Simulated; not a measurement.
# AsH3, CAM-B3LYP: a self-consistent calculation at fixed positions

Program: an electronic-structure code (development build), plane waves with its own PAW datasets. The system is an isolated atom, molecule or cluster in a periodic box.

## Input

Lengths are in Å, energies in eV and positions fractional. Keys for the starting density, mixing and convergence are left out.

```yaml
crystal:
  lattice:
    - [8.252524, 0.0, 0.0]
    - [0.0, 9.725027, 0.0]
    - [0.0, 0.0, 9.655591]
  atoms:
    - { symbol: As, position: [0.564426884, 0.519651362, 0.447753281], spin: 1.0 }
    - { symbol: H, position: [0.538570773, 0.50597091, 0.601240296] }
    - { symbol: H, position: [0.492046137, 0.388319514, 0.398759704] }
    - { symbol: H, position: [0.435573116, 0.611680486, 0.413672838] }
kpoints:
  mp_grid: { grid: [1, 1, 1], shift: [0, 0, 0] }
magnetization:
  spin_polarized: true
scf:
  occupations: { method: fermi_dirac }
hamiltonian:
  pseudopotentials: { kind: paw }
  xc: cam_b3lyp
basis:
  ecutwfc: 420
total_charge: 1
```

## Result

- Free energy: -4908.3197 eV per cell, -1227.0799 eV per atom (its zero depends on the PAW datasets)
- Energy extrapolated to zero smearing: -4908.3197 eV per cell
- Valence electrons: 17
- k-points at the start of the run: 1
- Spin: collinear
- Total spin moment of the cell: about 1.0 μB

Electrons near each atom are the smooth valence density's integral over a sphere (radii in Å: As 1.40, H 0.66). The spheres may overlap, only waves up to 11 Å⁻¹ are summed, and the values aren't ionic charges. The spin moments are the program's own, from other spheres that don't overlap.

| Atom | Electrons | Spin moment, μB |
|---|---|---|
| As 1 | 14.31 | 0.06 |
| H 2 | 0.66 | 0.04 |
| H 3 | 0.67 | 0.04 |
| H 4 | 0.72 | 0.04 |

Long-wave Fourier components of the smooth valence density, as its integral over the cell times exp(-iG·r), in electrons:

| h k l | d, Å | Re | Im |
|---|---|---|---|
| 0 1 0 | 9.725 | -15.9 | 1.72 |
| 0 0 1 | 9.656 | -15.2 | -4.87 |
| 1 0 0 | 8.252 | -15.0 | 5.13 |
| 0 1 1 | 6.852 | 14.7 | 2.86 |
| 0 1 -1 | 6.852 | 13.7 | -6.04 |
| 1 1 0 | 6.292 | 13.5 | -6.45 |
| 1 -1 0 | 6.292 | 14.4 | -3.51 |
| 1 0 1 | 6.273 | 14.7 | -0.41 |
| 1 0 -1 | 6.273 | 12.0 | -8.97 |
| 1 1 1 | 5.272 | -13.8 | 2.10 |
| 1 1 -1 | 5.272 | -10.4 | 9.74 |
| 1 -1 1 | 5.272 | -13.8 | -0.82 |
| 1 -1 -1 | 5.272 | -12.0 | 7.19 |
| 0 2 0 | 4.862 | 13.0 | -3.05 |

This state isn't known to be the ground state.
